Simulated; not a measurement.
# Al2S8P2, RPBE: a self-consistent calculation at fixed positions

Program: an electronic-structure code (development build), plane waves with its own PAW datasets. The cell is a known structure type with other elements put in, at an estimated volume, with no exact symmetry. It was generated, and needn't be a real material.

## Input

Lengths are in Å, energies in eV and positions fractional. Keys for the starting density, mixing and convergence are left out.

```yaml
crystal:
  lattice:
    - [5.4588787, 0.01698443, 0.0097284]
    - [0.01716553, 5.54169266, -0.00479066]
    - [0.01569371, -0.00764624, 8.78169488]
  atoms:
    - { symbol: Al, position: [0.457645, 0.978165, 0.509307] }
    - { symbol: S, position: [0.19158, 0.266619, 0.12805] }
    - { symbol: S, position: [0.840688, 0.744143, 0.120867] }
    - { symbol: S, position: [0.197457, 0.724438, 0.847074] }
    - { symbol: S, position: [0.8229, 0.223795, 0.892079] }
    - { symbol: Al, position: [0.026105, 0.013345, 0.9773] }
    - { symbol: S, position: [0.737118, 0.760979, 0.609218] }
    - { symbol: S, position: [0.249372, 0.212607, 0.633331] }
    - { symbol: S, position: [0.792685, 0.225932, 0.373292] }
    - { symbol: S, position: [0.220376, 0.803825, 0.372244] }
    - { symbol: P, position: [0.029291, 0.53001, 0.019792] }
    - { symbol: P, position: [0.967515, 0.014688, 0.514686] }
kpoints:
  mp_grid: { grid: [4, 3, 2], shift: [0.5, 0.5, 0.0] }
magnetization:
  spin_polarized: false
scf:
  occupations: { method: fermi_dirac, width: 0.0191 }
  lower_state_search: "off"
hamiltonian:
  pseudopotentials: { kind: paw }
  xc: rpbe
basis:
  ecutwfc: 420
```

## Result

- Free energy: -9843.4764 eV per cell, -820.2897 eV per atom (its zero depends on the PAW datasets)
- Energy extrapolated to zero smearing: -9843.4764 eV per cell
- Valence electrons: 64
- k-points at the start of the run: 12
- Spin: not polarised

Electrons near each atom are the smooth valence density's integral over a sphere (radii in Å: Al 1.40, S 1.32, P 1.39). The spheres may overlap, only waves up to 11 Å⁻¹ are summed, and the values aren't ionic charges.

| Atom | Electrons |
|---|---|
| Al 1 | 3.19 |
| S 2 | 5.71 |
| S 3 | 5.86 |
| S 4 | 5.54 |
| S 5 | 5.70 |
| Al 6 | 3.74 |
| S 7 | 5.54 |
| S 8 | 5.53 |
| S 9 | 5.52 |
| S 10 | 5.56 |
| P 11 | 5.96 |
| P 12 | 5.46 |

Long-wave Fourier components of the smooth valence density, as the integral over the cell of the density times exp(-iG·r), in electrons:

| h k l | d, Å | Re | Im |
|---|---|---|---|
| 0 0 1 | 8.782 | -0.37 | 0.27 |
| 0 1 0 | 5.542 | 6.66 | 0.20 |
| 1 0 0 | 5.459 | 16.6 | -1.42 |
| 0 1 -1 | 4.690 | -8.15 | -1.39 |
| 0 1 1 | 4.683 | -9.28 | 0.09 |
| 1 0 1 | 4.644 | 7.47 | -2.73 |
| 1 0 -1 | 4.629 | 5.99 | 1.10 |
| 0 0 2 | 4.391 | 8.28 | -0.97 |
| 1 1 0 | 3.901 | 0.32 | 0.23 |
| 1 -1 0 | 3.877 | 0.17 | 1.04 |
| 1 1 1 | 3.567 | -2.52 | 2.72 |
| 1 1 -1 | 3.563 | -2.51 | 2.71 |
| 1 -1 1 | 3.552 | -4.13 | 1.45 |
| 1 -1 -1 | 3.542 | -2.06 | -0.16 |

This state isn't known to be the ground state.
